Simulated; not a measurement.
# CoScF6, PBE: a self-consistent calculation at fixed positions

Program: an electronic-structure code (development build), plane waves with its own PAW datasets. The cell is a known structure type with other elements put in, then strained and with its atoms displaced. It was generated, and needn't be a real material.

## Input

Lengths are in Å, energies in eV and positions fractional. Keys for the starting density, mixing and convergence are left out.

```yaml
crystal:
  lattice:
    - [5.459392, -0.002225, 0.001636]
    - [-2.731623, 4.728172, -0.009009]
    - [-2.728944, 1.568735, 4.659844]
  atoms:
    - { symbol: Co, position: [0.94959, 8.4e-05, 0.012828] }
    - { symbol: Sc, position: [0.492288, 0.523208, 0.479378] }
    - { symbol: F, position: [0.21394, 0.298685, 0.233948] }
    - { symbol: F, position: [0.735534, 0.665613, 0.223144] }
    - { symbol: F, position: [0.349791, 0.855549, 0.211034] }
    - { symbol: F, position: [0.851584, 0.724252, 0.776641] }
    - { symbol: F, position: [0.252287, 0.311656, 0.785339] }
    - { symbol: F, position: [0.579384, 0.134477, 0.713694] }
kpoints:
  mp_grid: { grid: [4, 4, 4], shift: [0.5, 0.0, 0.5] }
magnetization:
  spin_polarized: false
scf:
  occupations: { method: fermi_dirac }
  lower_state_search: "off"
hamiltonian:
  pseudopotentials: { kind: paw }
  xc: pbe
basis:
  ecutwfc: 420
```

## Result

- Free energy: -12115.4252 eV per cell, -1514.4281 eV per atom (its zero depends on the PAW datasets)
- Energy extrapolated to zero smearing: -12115.3491 eV per cell
- Valence electrons: 70
- k-points at the start of the run: 32
- Spin: not polarised

Electrons near each atom are the smooth valence density's integral over a sphere (radii in Å: Co 1.39, Sc 1.40, F 0.96). The spheres may overlap, only waves up to 11 Å⁻¹ are summed, and the values aren't ionic charges.

| Atom | Electrons |
|---|---|
| Co 1 | 16.42 |
| Sc 2 | 10.22 |
| F 3 | 6.73 |
| F 4 | 6.73 |
| F 5 | 6.67 |
| F 6 | 6.64 |
| F 7 | 6.64 |
| F 8 | 6.65 |

Long-wave Fourier components of the smooth valence density, as its integral over the cell times exp(-iG·r), in electrons:

| h k l | d, Å | Re | Im |
|---|---|---|---|
| 0 0 1 | 4.663 | 10.6 | -2.22 |
| 0 1 0 | 4.483 | 5.94 | 1.20 |
| 1 -1 -1 | 4.477 | 3.85 | 5.59 |
| 1 0 0 | 4.476 | 0.77 | 0.76 |
| 1 -1 0 | 3.922 | 29.1 | 1.75 |
| 1 0 -1 | 3.918 | 27.4 | 1.74 |
| 0 1 1 | 3.910 | 27.7 | 2.99 |
| 0 1 -1 | 2.816 | 9.32 | -0.39 |
| 1 0 1 | 2.810 | 12.6 | 2.99 |
| 1 -1 -2 | 2.809 | 9.36 | 2.73 |
| 1 -2 -1 | 2.730 | 5.17 | 6.29 |
| 2 -1 -1 | 2.730 | 6.05 | 5.37 |
| 1 1 0 | 2.728 | -1.53 | 4.99 |
| 1 -1 1 | 2.410 | 11.8 | 0.49 |

This state isn't known to be the ground state.
